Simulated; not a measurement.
# F4Ga4, a composed functional: a self-consistent calculation at fixed positions

Program: an electronic-structure code (development build), plane waves with its own PAW datasets. The cell is a known structure type with other elements put in, then strained and with its atoms displaced. It was generated, and needn't be a real material.

## Input

Lengths are in Å, energies in eV and positions fractional. Keys for the starting density, mixing and convergence are left out.

```yaml
crystal:
  lattice:
    - [4.631188, 0.000294, 0.001491]
    - [0.000346, 5.426724, 0.001552]
    - [0.001493, 0.001321, 4.63871]
  atoms:
    - { symbol: F, position: [0.268649, 0.900877, 0.628723] }
    - { symbol: F, position: [0.760241, 0.885149, 0.315948] }
    - { symbol: Ga, position: [0.257857, 0.481357, 0.799219] }
    - { symbol: Ga, position: [0.769371, 0.548207, 0.275978] }
    - { symbol: Ga, position: [0.257704, 0.967682, 0.21989] }
    - { symbol: Ga, position: [0.711298, 0.94695, 0.792884] }
    - { symbol: F, position: [0.23435, 0.517791, 0.179965] }
    - { symbol: F, position: [0.741825, 0.543597, 0.765169] }
kpoints:
  mp_grid: { grid: [3, 2, 3], shift: [0, 0, 0] }
magnetization:
  spin_polarized: false
scf:
  occupations: { method: gaussian, width: 0.0178 }
hamiltonian:
  pseudopotentials: { kind: paw }
  xc:
    exchange: pbe
    correlation: pbe
    exx: { coeff: 0.24, omega: 0.137 }
basis:
  ecutwfc: 420
```

## Result

The hybrid ran on the mesh above. Its free energy and density were then corrected to a 4×4×4 mesh, by adding the change that a PBE run showed between the two meshes.

- Free energy: -18364.1181 eV per cell, -2295.5148 eV per atom (its zero depends on the PAW datasets)
- Valence electrons: 80
- k-points at the start of the run: 10
- Spin: not polarised

Electrons near each atom are the smooth valence density's integral over a sphere (radii in Å: F 0.96, Ga 1.40). The spheres may overlap, only waves up to 11 Å⁻¹ are summed, and the values aren't ionic charges.

| Atom | Electrons |
|---|---|
| F 1 | 6.77 |
| F 2 | 6.80 |
| Ga 3 | 12.28 |
| Ga 4 | 12.21 |
| Ga 5 | 11.91 |
| Ga 6 | 11.79 |
| F 7 | 6.81 |
| F 8 | 6.74 |

Long-wave Fourier components of the smooth valence density, as its integral over the cell times exp(-iG·r), in electrons:

| h k l | d, Å | Re | Im |
|---|---|---|---|
| 0 1 0 | 5.427 | -2.87 | 18.3 |
| 0 0 1 | 4.639 | 2.87 | -1.12 |
| 1 0 0 | 4.631 | -2.38 | -0.29 |
| 0 1 1 | 3.527 | -2.08 | -4.47 |
| 0 1 -1 | 3.525 | -7.84 | -1.68 |
| 1 1 0 | 3.523 | -10.3 | -1.02 |
| 1 -1 0 | 3.522 | 2.64 | 0.23 |
| 1 0 1 | 3.279 | -1.72 | -8.74 |
| 1 0 -1 | 3.276 | 0.72 | 0.95 |
| 1 1 1 | 2.807 | -15.9 | 7.96 |
| 1 -1 1 | 2.805 | -16.9 | 7.00 |
| 1 -1 -1 | 2.805 | 18.1 | 8.02 |
| 1 1 -1 | 2.804 | 13.5 | 6.84 |
| 0 2 0 | 2.713 | 41.9 | 12.2 |

This state isn't known to be the ground state.
